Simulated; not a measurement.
# Ba2BiYO6, PBEsol: a self-consistent calculation at fixed positions

Program: an electronic-structure code (development build), plane waves with its own PAW datasets. The cell is strained, with displaced atoms. It was generated, and needn't be a real material.

## Input

Lengths are in Å, energies in eV and positions fractional. Keys for the starting density, mixing and convergence are left out.

```yaml
crystal:
  lattice:
    - [-0.009731, 4.365941, 4.327253]
    - [4.328071, 0.002443, 4.315079]
    - [4.336054, 4.361749, -0.00554]
  atoms:
    - { symbol: Ba, position: [0.220601, 0.269106, 0.253298] }
    - { symbol: Ba, position: [0.737876, 0.752115, 0.750211] }
    - { symbol: Bi, position: [0.022014, 0.996183, 0.978887] }
    - { symbol: "Y", position: [0.474093, 0.496062, 0.513316] }
    - { symbol: O, position: [0.768903, 0.257126, 0.233161] }
    - { symbol: O, position: [0.255112, 0.775555, 0.240622] }
    - { symbol: O, position: [0.230183, 0.734123, 0.800582] }
    - { symbol: O, position: [0.763323, 0.261451, 0.754288] }
    - { symbol: O, position: [0.268746, 0.180014, 0.777842] }
    - { symbol: O, position: [0.757686, 0.781923, 0.239424] }
kpoints:
  mp_grid: { grid: [4, 4, 4], shift: [0.0, 0.5, 0.0] }
magnetization:
  spin_polarized: false
scf:
  occupations: { method: cold, width: 0.1345 }
  lower_state_search: "off"
hamiltonian:
  pseudopotentials: { kind: paw }
  xc: pbesol
basis:
  ecutwfc: 420
```

## Result

- Free energy: -31135.6544 eV per cell, -3113.5654 eV per atom (its zero depends on the PAW datasets)
- Energy extrapolated to zero smearing: -31135.6544 eV per cell
- Valence electrons: 82
- k-points at the start of the run: 32
- Spin: not polarised

Electrons near each atom are the smooth valence density's integral over a sphere (radii in Å: Ba 1.40, Bi 1.40, Y 1.40, O 0.95). The spheres may overlap, only waves up to 11 Å⁻¹ are summed, and the values aren't ionic charges.

| Atom | Electrons |
|---|---|
| Ba 1 | 7.33 |
| Ba 2 | 7.33 |
| Bi 3 | 13.57 |
| Y 4 | 9.03 |
| O 5 | 5.59 |
| O 6 | 5.64 |
| O 7 | 5.74 |
| O 8 | 5.62 |
| O 9 | 5.77 |
| O 10 | 5.60 |

Long-wave Fourier components of the smooth valence density, as the integral over the cell of the density times exp(-iG·r), in electrons:

| h k l | d, Å | Re | Im |
|---|---|---|---|
| 1 0 0 | 5.023 | 5.28 | -2.59 |
| 0 0 1 | 5.016 | 7.30 | 1.70 |
| 1 1 1 | 5.008 | 5.78 | -0.70 |
| 0 1 0 | 5.004 | 5.82 | 0.46 |
| 1 0 1 | 4.363 | 16.8 | -2.95 |
| 0 1 1 | 4.337 | 16.8 | 2.52 |
| 1 1 0 | 4.324 | 17.0 | -2.48 |
| 1 -1 0 | 3.076 | 10.2 | -1.19 |
| 1 1 2 | 3.075 | 11.6 | 3.90 |
| 2 1 1 | 3.073 | 11.2 | 4.06 |
| 0 1 -1 | 3.069 | 11.8 | 0.28 |
| 1 0 -1 | 3.068 | 11.3 | -1.14 |
| 1 2 1 | 3.056 | 11.9 | -1.96 |
| 2 0 1 | 2.630 | -0.20 | -1.87 |

This state isn't known to be the ground state.
